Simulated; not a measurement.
# Sc4Hg4, r2SCANh: a self-consistent calculation at fixed positions

Program: an electronic-structure code (development build), plane waves with its own PAW datasets. The cell is strained, with displaced atoms. It was generated, and needn't be a real material.

## Input

Lengths are in Å, energies in eV and positions fractional. Keys for the starting density, mixing and convergence are left out.

```yaml
crystal:
  lattice:
    - [3.562159, 3.582976, -3.456015]
    - [-3.631148, 3.566262, 3.370312]
    - [3.412543, -0.077346, 3.229054]
  atoms:
    - { symbol: Sc, position: [0.259461, 0.270798, 0.517417] }
    - { symbol: Sc, position: [0.727625, 0.755955, 0.524458] }
    - { symbol: Sc, position: [0.499717, 0.98369, 0.047996] }
    - { symbol: Sc, position: [0.986451, 0.467417, 0.96656] }
    - { symbol: Hg, position: [0.988394, 0.993649, 0.010269] }
    - { symbol: Hg, position: [0.522748, 0.485605, 0.067934] }
    - { symbol: Hg, position: [0.730774, 0.271729, 0.497409] }
    - { symbol: Hg, position: [0.221824, 0.80497, 0.446521] }
kpoints:
  mp_grid: { grid: [2, 2, 3], shift: [0, 0, 0] }
magnetization:
  spin_polarized: false
scf:
  occupations: { method: gaussian, width: 0.0129 }
hamiltonian:
  pseudopotentials: { kind: paw }
  xc: r2scanh
basis:
  ecutwfc: 500
```

## Result

The hybrid ran on the mesh above. Its free energy and density were then corrected to a 3×3×4 mesh, by adding the change that an r2SCAN run showed between the two meshes.

- Free energy: -63870.6564 eV per cell, -7983.8321 eV per atom (its zero depends on the PAW datasets)
- Valence electrons: 124
- k-points at the start of the run: 8
- Spin: not polarised

Electrons near each atom are the smooth valence density's integral over a sphere (radii in Å: Sc 1.40, Hg 1.40). The spheres may overlap, only waves up to 11 Å⁻¹ are summed, and the values aren't ionic charges.

| Atom | Electrons |
|---|---|
| Sc 1 | 9.47 |
| Sc 2 | 9.47 |
| Sc 3 | 9.53 |
| Sc 4 | 9.44 |
| Hg 5 | 18.79 |
| Hg 6 | 18.85 |
| Hg 7 | 18.85 |
| Hg 8 | 18.83 |

Long-wave Fourier components of the smooth valence density, as its integral over the cell times exp(-iG·r), in electrons:

| h k l | d, Å | Re | Im |
|---|---|---|---|
| 1 0 0 | 5.808 | -0.76 | 4.60 |
| 0 1 0 | 5.782 | 2.89 | -2.60 |
| 1 -1 0 | 4.951 | 2.26 | -11.8 |
| 0 0 1 | 4.690 | -1.00 | -12.0 |
| 0 1 -1 | 3.749 | -4.74 | 0.41 |
| 1 0 1 | 3.659 | -1.73 | 10.4 |
| 1 0 -1 | 3.639 | 6.28 | -5.00 |
| 1 1 0 | 3.573 | 28.5 | -3.96 |
| 0 1 1 | 3.544 | 3.20 | -0.17 |
| 1 -1 1 | 3.500 | 20.3 | 7.65 |
| 1 -1 -1 | 3.317 | 27.2 | 7.11 |
| 2 -1 0 | 3.002 | -4.55 | 3.17 |
| 1 -2 0 | 2.991 | -4.20 | -0.29 |
| 2 0 0 | 2.904 | 0.65 | -8.55 |

This state isn't known to be the ground state.
